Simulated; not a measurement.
# Co3Lu, r2SCAN +U: a self-consistent calculation at fixed positions

Program: an electronic-structure code (development build), plane waves with its own PAW datasets. The cell is a known structure type with other elements put in, then strained and with its atoms displaced. It was generated, and needn't be a real material.

## Input

Lengths are in Å, energies in eV and positions fractional. Keys for the starting density, mixing and convergence are left out.

```yaml
crystal:
  lattice:
    - [3.658955, -0.017003, 0.009035]
    - [-0.017003, 3.590529, 0.007105]
    - [0.009035, 0.007105, 3.592327]
  atoms:
    - { symbol: Co, position: [0.992643, 0.502628, 0.51527] }
    - { symbol: Co, position: [0.503566, 0.008419, 0.501204] }
    - { symbol: Co, position: [0.48524, 0.494946, 0.01084] }
    - { symbol: Lu, position: [0.002108, 0.001704, 0.994263] }
kpoints:
  mp_grid: { grid: [5, 5, 5], shift: [0.5, 0.0, 0.0] }
magnetization:
  spin_polarized: false
scf:
  occupations: { method: fermi_dirac }
  lower_state_search: "off"
hamiltonian:
  pseudopotentials: { kind: paw }
  xc: r2scan
  hubbard:
    projectors: all-electron-ortho-atomic
    sites: [{ species: Co, l: d, u: 2.55, j: 0.42 }]
basis:
  ecutwfc: 500
```

## Result

- Free energy: -30131.7158 eV per cell, -7532.9290 eV per atom (its zero depends on the PAW datasets)
- Energy extrapolated to zero smearing: -30131.6436 eV per cell
- Valence electrons: 76
- k-points at the start of the run: 63
- Spin: not polarised

Electrons near each atom are the smooth valence density's integral over a sphere (radii in Å: Co 1.39, Lu 1.40). The spheres may overlap, only waves up to 11 Å⁻¹ are summed, and the values aren't ionic charges.

| Atom | Electrons |
|---|---|
| Co 1 | 17.17 |
| Co 2 | 17.14 |
| Co 3 | 17.14 |
| Lu 4 | 23.75 |

Eigenvalues of the Hubbard occupation matrices (for one spin):

- Co 1 3d: 0.69 0.69 0.74 0.93 0.93
- Co 2 3d: 0.69 0.69 0.74 0.93 0.93
- Co 3 3d: 0.69 0.70 0.74 0.93 0.93

Long-wave Fourier components of the smooth valence density, as the integral over the cell of the density times exp(-iG·r), in electrons:

| h k l | d, Å | Re | Im |
|---|---|---|---|
| 1 0 0 | 3.659 | 5.38 | -0.59 |
| 0 0 1 | 3.592 | 5.28 | 1.18 |
| 0 1 0 | 3.590 | 5.25 | -1.14 |
| 1 -1 0 | 2.575 | 4.03 | -0.41 |
| 1 0 1 | 2.570 | 4.03 | 0.30 |
| 1 0 -1 | 2.557 | 4.25 | -4.43 |
| 1 1 0 | 2.551 | 3.93 | 1.60 |
| 0 1 1 | 2.545 | 3.94 | 0.21 |
| 0 1 -1 | 2.534 | 3.99 | -0.43 |
| 1 -1 1 | 2.093 | 42.9 | 0.26 |
| 1 -1 -1 | 2.092 | 42.7 | 2.73 |
| 1 1 1 | 2.086 | 42.7 | -0.76 |
| 1 1 -1 | 2.074 | 42.3 | 1.69 |
| 2 0 0 | 1.829 | 37.7 | 1.75 |

This state isn't known to be the ground state. Spin polarisation was switched off, and a magnetic state may lie much lower.
